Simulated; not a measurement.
# F6BaPbC, r2SCAN with spin-orbit coupling: a self-consistent calculation at fixed positions

Program: an electronic-structure code (development build), plane waves with its own PAW datasets. The cell is a crystal's, with a point defect. It was generated, and needn't be a real material.

## Input

Lengths are in Å, energies in eV and positions fractional. Keys for the starting density, mixing and convergence are left out.

```yaml
crystal:
  lattice:
    - [5.145076, 0.167349, -0.06153]
    - [-0.44571, 5.035321, -0.080837]
    - [-0.694834, -0.789582, 4.892543]
  atoms:
    - { symbol: F, position: [0.271997, 0.277338, 0.866258] }
    - { symbol: F, position: [0.858035, 0.270944, 0.274676] }
    - { symbol: F, position: [0.287875, 0.866, 0.243554] }
    - { symbol: F, position: [0.716033, 0.725828, 0.131287] }
    - { symbol: F, position: [0.71186, 0.134522, 0.727434] }
    - { symbol: F, position: [0.125035, 0.715297, 0.728402] }
    - { symbol: Ba, position: [0.516406, 0.495913, 0.509789] }
    - { symbol: Pb, position: [0.012415, 0.013366, 0.017307] }
    - { symbol: C, position: [0.451817, 0.884448, 0.034585] }
kpoints:
  mp_grid: { grid: [4, 4, 4], shift: [0.0, 0.5, 0.0] }
magnetization:
  noncollinear: true
  spin_orbit: true
scf:
  occupations: { method: fermi_dirac, width: 0.0273 }
hamiltonian:
  pseudopotentials: { kind: paw_fr }
  xc: r2scan
basis:
  ecutwfc: 500
```

## Result

- Free energy: -22943.1306 eV per cell, -2549.2367 eV per atom (its zero depends on the PAW datasets)
- Energy extrapolated to zero smearing: -22943.1214 eV per cell
- Valence electrons: 70
- k-points at the start of the run: 32
- Spin: spinor wavefunctions, with every site's spin moment under 0.01 μB

Electrons near each atom are the smooth valence density's integral over a sphere (radii in Å: F 0.96, Ba 1.40, Pb 1.40, C 1.06). The spheres may overlap, only waves up to 11 Å⁻¹ are summed, and the values aren't ionic charges.

| Atom | Electrons |
|---|---|
| F 1 | 6.73 |
| F 2 | 6.79 |
| F 3 | 6.92 |
| F 4 | 6.73 |
| F 5 | 6.75 |
| F 6 | 6.74 |
| Ba 7 | 7.37 |
| Pb 8 | 12.59 |
| C 9 | 3.71 |

Long-wave Fourier components of the smooth valence density, as its integral over the cell times exp(-iG·r), in electrons:

| h k l | d, Å | Re | Im |
|---|---|---|---|
| 1 0 0 | 5.068 | 4.63 | -0.65 |
| 0 1 0 | 4.973 | 10.7 | 0.54 |
| 0 0 1 | 4.870 | 13.4 | -0.93 |
| 1 0 -1 | 3.847 | 2.95 | -3.22 |
| 0 1 -1 | 3.823 | 8.31 | 4.17 |
| 1 -1 0 | 3.706 | 2.34 | 1.01 |
| 1 1 0 | 3.412 | 14.0 | -3.11 |
| 1 0 1 | 3.251 | 13.0 | -3.01 |
| 0 1 1 | 3.215 | 17.9 | -0.18 |
| 1 1 -1 | 3.156 | 15.3 | -2.42 |
| 1 -1 1 | 2.957 | 12.2 | 0.75 |
| 1 -1 -1 | 2.941 | 10.4 | 1.25 |
| 2 0 0 | 2.534 | -9.09 | -1.28 |
| 1 1 1 | 2.534 | -23.1 | -4.37 |

A later search on this cell and these settings reached a lower state, so the state above isn't the ground state.
